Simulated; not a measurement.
# Te6Zr2Se2, PBE0: a self-consistent calculation at fixed positions

Program: an electronic-structure code (development build), plane waves with its own PAW datasets. The cell is a known structure type with other elements put in, at an estimated volume. It was generated, and needn't be a real material.

## Input

Lengths are in Å, energies in eV and positions fractional. Keys for the starting density, mixing and convergence are left out.

```yaml
crystal:
  lattice:
    - [6.961367, 0.0, 0.0]
    - [-3.480684, 6.028724, 0.0]
    - [-3.480684, 2.009575, 6.967123]
  atoms:
    - { symbol: Te, position: [0.9112, 0.7188, 0.7446] }
    - { symbol: Te, position: [0.2812, 0.4478, 0.7446] }
    - { symbol: Te, position: [0.5522, 0.0888, 0.7446] }
    - { symbol: Te, position: [0.0888, 0.2812, 0.2554] }
    - { symbol: Te, position: [0.7188, 0.5522, 0.2554] }
    - { symbol: Te, position: [0.4478, 0.9112, 0.2554] }
    - { symbol: Zr, position: [0.3302, 0.6698, 0.9906] }
    - { symbol: Zr, position: [0.6698, 0.3302, 0.0094] }
    - { symbol: Se, position: [0.059, 0.941, 0.177] }
    - { symbol: Se, position: [0.941, 0.059, 0.823] }
kpoints:
  mp_grid: { grid: [2, 2, 2], shift: [0, 0, 0] }
magnetization:
  spin_polarized: false
scf:
  occupations: { method: cold, width: 0.1307 }
hamiltonian:
  pseudopotentials: { kind: paw }
  xc: pbe0
basis:
  ecutwfc: 420
```

## Result

The hybrid ran on the mesh above. Its free energy and density were then corrected to a 3×3×3 mesh, by adding the change that a PBE run showed between the two meshes.

- Free energy: -61215.2655 eV per cell, -6121.5265 eV per atom (its zero depends on the PAW datasets)
- Valence electrons: 152
- k-points at the start of the run: 4
- Spin: not polarised

Electrons near each atom are the smooth valence density's integral over a sphere (radii in Å: Te 1.40, Zr 1.40, Se 1.40). The spheres may overlap, only waves up to 11 Å⁻¹ are summed, and the values aren't ionic charges.

| Atom | Electrons |
|---|---|
| Te 1 | 14.19 |
| Te 2 | 14.19 |
| Te 3 | 14.19 |
| Te 4 | 14.19 |
| Te 5 | 14.19 |
| Te 6 | 14.19 |
| Zr 7 | 10.01 |
| Zr 8 | 10.01 |
| Se 9 | 15.08 |
| Se 10 | 15.08 |

Long-wave Fourier components of the smooth valence density, as its integral over the cell times exp(-iG·r), in electrons:

| h k l | d, Å | Re | Im |
|---|---|---|---|
| 0 0 1 | 6.967 | 30.5 | 0.00 |
| 0 1 0 | 5.793 | 9.05 | 0.00 |
| 1 0 0 | 5.793 | 9.05 | 0.00 |
| 1 -1 -1 | 5.793 | 9.05 | 0.00 |
| 0 1 1 | 5.222 | 7.37 | 0.00 |
| 1 0 -1 | 5.222 | 7.37 | 0.00 |
| 1 -1 0 | 5.222 | 7.37 | 0.00 |
| 0 1 -1 | 3.949 | -1.11 | 0.00 |
| 1 0 1 | 3.949 | -1.11 | 0.00 |
| 1 -1 -2 | 3.949 | -1.11 | 0.00 |
| 0 0 2 | 3.484 | -63.6 | 0.00 |
| 1 1 0 | 3.481 | 6.54 | 0.00 |
| 1 -2 -1 | 3.481 | 6.54 | 0.00 |
| 2 -1 -1 | 3.481 | 6.54 | 0.00 |

This state isn't known to be the ground state.
